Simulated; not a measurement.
# Lu2Mn2O6, a composed functional: a self-consistent calculation at fixed positions

Program: an electronic-structure code (development build), plane waves with its own PAW datasets. The cell is a known structure type with other elements put in, then strained and with its atoms displaced. It was generated, and needn't be a real material.

## Input

Lengths are in Å, energies in eV and positions fractional. Keys for the starting density, mixing and convergence are left out.

```yaml
crystal:
  lattice:
    - [1.817602, 3.189617, 0.04971]
    - [-3.593565, -0.024046, -0.067976]
    - [0.212602, 0.056778, 11.501658]
  atoms:
    - { symbol: Lu, position: [0.018207, 0.979258, 0.007849] }
    - { symbol: Lu, position: [0.001692, 0.008716, 0.500368] }
    - { symbol: Mn, position: [0.675329, 0.353863, 0.255529] }
    - { symbol: Mn, position: [0.341325, 0.624992, 0.751573] }
    - { symbol: O, position: [0.97231, 0.960826, 0.249982] }
    - { symbol: O, position: [0.950316, 0.966896, 0.744547] }
    - { symbol: O, position: [0.700009, 0.373343, 0.088745] }
    - { symbol: O, position: [0.320487, 0.679526, 0.601658] }
    - { symbol: O, position: [0.6421, 0.339508, 0.426077] }
    - { symbol: O, position: [0.331855, 0.682642, 0.920259] }
kpoints:
  mp_grid: { grid: [6, 6, 2], shift: [0.5, 0.5, 0.0] }
magnetization:
  spin_polarized: false
scf:
  occupations: { method: methfessel_paxton, width: 0.1695 }
  lower_state_search: "off"
hamiltonian:
  pseudopotentials: { kind: paw }
  xc: { exchange: b88, correlation: pbe }
basis:
  ecutwfc: 420
```

## Result

- Free energy: -40763.2985 eV per cell, -4076.3299 eV per atom (its zero depends on the PAW datasets)
- Energy extrapolated to zero smearing: -40763.2994 eV per cell
- Valence electrons: 116
- k-points at the start of the run: 36
- Spin: not polarised

Electrons near each atom are the smooth valence density's integral over a sphere (radii in Å: Lu 1.40, Mn 1.40, O 0.95). The spheres may overlap, only waves up to 11 Å⁻¹ are summed, and the values aren't ionic charges.

| Atom | Electrons |
|---|---|
| Lu 1 | 22.98 |
| Lu 2 | 22.89 |
| Mn 3 | 14.85 |
| Mn 4 | 15.20 |
| O 5 | 5.58 |
| O 6 | 5.56 |
| O 7 | 5.74 |
| O 8 | 5.75 |
| O 9 | 5.74 |
| O 10 | 5.72 |

Long-wave Fourier components of the smooth valence density, as the integral over the cell of the density times exp(-iG·r), in electrons:

| h k l | d, Å | Re | Im |
|---|---|---|---|
| 0 0 1 | 11.495 | -0.39 | -0.54 |
| 0 0 2 | 5.748 | 16.7 | -2.67 |
| 0 0 3 | 3.832 | 1.85 | -2.95 |
| 1 0 0 | 3.177 | 25.0 | 0.44 |
| 1 -1 0 | 3.144 | 27.7 | -3.77 |
| 0 1 0 | 3.109 | 20.3 | 3.57 |
| 1 0 1 | 3.070 | 26.5 | -4.08 |
| 1 -1 1 | 3.062 | -29.7 | -3.44 |
| 1 0 -1 | 3.055 | -24.8 | 0.19 |
| 0 1 -1 | 3.023 | 22.4 | 5.58 |
| 1 -1 -1 | 3.004 | 27.2 | -3.96 |
| 0 1 1 | 2.981 | -23.7 | 3.49 |
| 0 0 4 | 2.874 | 52.4 | -2.37 |
| 1 -1 2 | 2.803 | 26.5 | -6.59 |

This state isn't known to be the ground state. Spin polarisation was switched off, and a magnetic state may lie much lower.
